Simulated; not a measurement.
# O2S2Pr2Cu2, PBE: a self-consistent calculation at fixed positions

Program: an electronic-structure code (development build), plane waves with its own PAW datasets. The cell is a slab in vacuum. It was generated, and needn't be a real material.

## Input

Lengths are in Å, energies in eV and positions fractional. Keys for the starting density, mixing and convergence are left out.

```yaml
crystal:
  lattice:
    - [3.889696, 0.0, 0.0]
    - [-0.079519, 3.986047, 0.0]
    - [0.0, 0.0, 16.700156]
  atoms:
    - { symbol: O, position: [0.744761, 0.2382, 0.030584] }
    - { symbol: O, position: [0.220808, 0.741375, 0.033533] }
    - { symbol: S, position: [0.229081, 0.277466, 0.36868] }
    - { symbol: S, position: [0.722807, 0.753237, 0.199272] }
    - { symbol: Pr, position: [0.263554, 0.287002, 0.105485] }
    - { symbol: Pr, position: [0.746837, 0.817762, 0.457828] }
    - { symbol: Cu, position: [0.705583, 0.227402, 0.280964] }
    - { symbol: Cu, position: [0.242643, 0.765182, 0.279924] }
kpoints:
  mp_grid: { grid: [5, 5, 1], shift: [0.5, 0.0, 0.0] }
magnetization:
  spin_polarized: false
scf:
  occupations: { method: fermi_dirac }
  lower_state_search: "off"
hamiltonian:
  pseudopotentials: { kind: paw }
  xc: pbe
basis:
  ecutwfc: 420
```

## Result

- Free energy: -30059.9817 eV per cell, -3757.4977 eV per atom (its zero depends on the PAW datasets)
- Energy extrapolated to zero smearing: -30059.5733 eV per cell
- Valence electrons: 88
- k-points at the start of the run: 13
- Spin: not polarised

Electrons near each atom are the smooth valence density's integral over a sphere (radii in Å: O 0.95, S 1.32, Pr 1.40, Cu 1.40). The spheres may overlap, only waves up to 11 Å⁻¹ are summed, and the values aren't ionic charges.

| Atom | Electrons |
|---|---|
| O 1 | 5.41 |
| O 2 | 5.42 |
| S 3 | 5.39 |
| S 4 | 5.42 |
| Pr 5 | 10.47 |
| Pr 6 | 10.38 |
| Cu 7 | 18.62 |
| Cu 8 | 18.63 |

Long-wave Fourier components of the smooth valence density, as the integral over the cell of the density times exp(-iG·r), in electrons:

| h k l | d, Å | Re | Im |
|---|---|---|---|
| 0 0 1 | 16.700 | 0.35 | -60.1 |
| 0 0 2 | 8.350 | -15.2 | 6.18 |
| 0 0 3 | 5.567 | 17.2 | 6.73 |
| 0 0 4 | 4.175 | 24.9 | -23.5 |
| 0 1 0 | 3.986 | 4.74 | -0.32 |
| 1 0 0 | 3.889 | -3.89 | -0.54 |
| 0 1 1 | 3.877 | -6.14 | -11.6 |
| 0 1 -1 | 3.877 | -2.94 | -5.39 |
| 1 0 1 | 3.788 | -1.90 | -4.93 |
| 1 0 -1 | 3.788 | 3.01 | -13.1 |
| 0 1 2 | 3.597 | -5.44 | 4.99 |
| 0 1 -2 | 3.597 | 2.88 | -2.68 |
| 1 0 2 | 3.525 | -0.85 | 2.25 |
| 1 0 -2 | 3.525 | 9.11 | 3.01 |

This state isn't known to be the ground state. Spin polarisation was switched off, and a magnetic state may lie much lower.
